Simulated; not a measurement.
# SbMgCu, LDA +U: a self-consistent calculation at fixed positions

Program: an electronic-structure code (development build), plane waves with its own PAW datasets. The cell is strained, with displaced atoms. It was generated, and needn't be a real material.

## Input

Lengths are in Å, energies in eV and positions fractional. Keys for the starting density, mixing and convergence are left out.

```yaml
crystal:
  lattice:
    - [0.053428, 3.03864, 2.990999]
    - [2.993807, 0.038379, 3.006048]
    - [2.981873, 3.041755, 0.050313]
  atoms:
    - { symbol: Sb, position: [0.984681, 0.977563, 0.026368] }
    - { symbol: Mg, position: [0.514066, 0.502962, 0.455391] }
    - { symbol: Cu, position: [0.261373, 0.23304, 0.229193] }
kpoints:
  mp_grid: { grid: [5, 5, 5], shift: [0.0, 0.0, 0.0] }
magnetization:
  spin_polarized: true
  magnetic_field: 3.54
scf:
  occupations: { method: tetrahedron }
hamiltonian:
  pseudopotentials: { kind: paw }
  xc: lda
  hubbard:
    projectors: all-electron-ortho-atomic
    sites: [{ species: Cu, l: d, u_eff: 2.2 }]
basis:
  ecutwfc: 420
```

## Result

- Free energy: -14793.5910 eV per cell, -4931.1970 eV per atom (its zero depends on the PAW datasets)
- Valence electrons: 44
- k-points at the start of the run: 63
- Spin: collinear, with every site's spin moment under 0.01 μB

Electrons near each atom are the smooth valence density's integral over a sphere (radii in Å: Sb 1.40, Mg 1.40, Cu 1.40). The spheres may overlap, only waves up to 11 Å⁻¹ are summed, and the values aren't ionic charges.

| Atom | Electrons |
|---|---|
| Sb 1 | 13.46 |
| Mg 2 | 9.22 |
| Cu 3 | 19.03 |

Eigenvalues of the Hubbard occupation matrices (spin up; spin down):

- Cu 3 3d: 0.98 0.98 0.98 0.99 0.99; 0.98 0.98 0.98 0.99 0.99

Long-wave Fourier components of the smooth valence density, as the integral over the cell of the density times exp(-iG·r), in electrons:

| h k l | d, Å | Re | Im |
|---|---|---|---|
| 1 1 1 | 3.502 | 0.01 | 14.8 |
| 0 1 0 | 3.443 | 3.98 | -13.8 |
| 0 0 1 | 3.423 | 4.55 | -19.0 |
| 1 0 0 | 3.418 | 1.27 | -13.8 |
| 1 0 1 | 3.021 | 1.31 | -0.13 |
| 1 1 0 | 2.973 | 1.08 | 0.80 |
| 0 1 1 | 2.960 | 1.51 | -1.80 |
| 2 1 1 | 2.131 | 23.9 | 2.66 |
| 1 1 2 | 2.129 | 23.0 | 5.52 |
| 1 2 1 | 2.121 | 23.4 | 5.41 |
| 0 1 -1 | 2.107 | 23.4 | -0.18 |
| 1 -1 0 | 2.100 | 23.6 | -2.77 |
| 1 0 -1 | 2.075 | 22.8 | -2.91 |
| 2 1 2 | 1.832 | 2.47 | -12.1 |

This state isn't known to be the ground state.
